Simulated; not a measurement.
# Ta2Ni4, PBE: a self-consistent calculation at fixed positions

Program: an electronic-structure code (development build), plane waves with its own PAW datasets. The cell is a known structure type with other elements put in, at an estimated volume. It was generated, and needn't be a real material.

## Input

Lengths are in Å, energies in eV and positions fractional. Keys for the starting density, mixing and convergence are left out.

```yaml
crystal:
  lattice:
    - [0.0, 3.400701, 3.400701]
    - [3.400701, 0.0, 3.400701]
    - [3.400701, 3.400701, 0.0]
  atoms:
    - { symbol: Ta, position: [0.0, 0.0, 0.0] }
    - { symbol: Ta, position: [0.25, 0.25, 0.25] }
    - { symbol: Ni, position: [0.625, 0.625, 0.625] }
    - { symbol: Ni, position: [0.125, 0.625, 0.625] }
    - { symbol: Ni, position: [0.625, 0.625, 0.125] }
    - { symbol: Ni, position: [0.625, 0.125, 0.625] }
kpoints:
  mp_grid: { grid: [5, 5, 5], shift: [0.0, 0.0, 0.0] }
magnetization:
  spin_polarized: true
  magnetic_field: 204.03
scf:
  occupations: { method: gaussian, width: 0.1948 }
hamiltonian:
  pseudopotentials: { kind: paw }
  xc: pbe
basis:
  ecutwfc: 420
```

## Result

- Free energy: -43224.9385 eV per cell, -7204.1564 eV per atom (its zero depends on the PAW datasets)
- Energy extrapolated to zero smearing: -43224.8628 eV per cell
- Valence electrons: 98
- k-points at the start of the run: 10
- Spin: collinear
- Total spin moment of the cell: about 0.5 μB

Electrons near each atom are the smooth valence density's integral over a sphere (radii in Å: Ta 1.40, Ni 1.38). The spheres may overlap, only waves up to 11 Å⁻¹ are summed, and the values aren't ionic charges. The spin moments are the program's own, from other spheres that don't overlap.

| Atom | Electrons | Spin moment, μB |
|---|---|---|
| Ta 1 | 11.20 | 0.10 |
| Ta 2 | 11.20 | 0.10 |
| Ni 3 | 18.11 | 0.06 |
| Ni 4 | 18.11 | 0.06 |
| Ni 5 | 18.11 | 0.06 |
| Ni 6 | 18.11 | 0.06 |

Long-wave Fourier components of the smooth valence density, as the integral over the cell of the density times exp(-iG·r), in electrons:

| h k l | d, Å | Re | Im |
|---|---|---|---|
| 1 1 1 | 3.927 | -12.9 | -12.9 |
| 0 0 1 | 3.927 | -12.9 | 12.9 |
| 0 1 0 | 3.927 | -12.9 | 12.9 |
| 1 0 0 | 3.927 | -12.9 | 12.9 |
| 0 1 -1 | 2.405 | 9.52 | 0.00 |
| 1 0 -1 | 2.405 | 9.52 | 0.00 |
| 1 1 2 | 2.405 | 9.52 | 0.00 |
| 1 2 1 | 2.405 | 9.52 | 0.00 |
| 1 -1 0 | 2.405 | 9.52 | 0.00 |
| 2 1 1 | 2.405 | 9.52 | 0.00 |
| 0 1 2 | 2.051 | 18.6 | 18.6 |
| 0 2 1 | 2.051 | 18.6 | 18.6 |
| 1 0 2 | 2.051 | 18.6 | 18.6 |
| 2 0 1 | 2.051 | 18.6 | 18.6 |

This state isn't known to be the ground state.
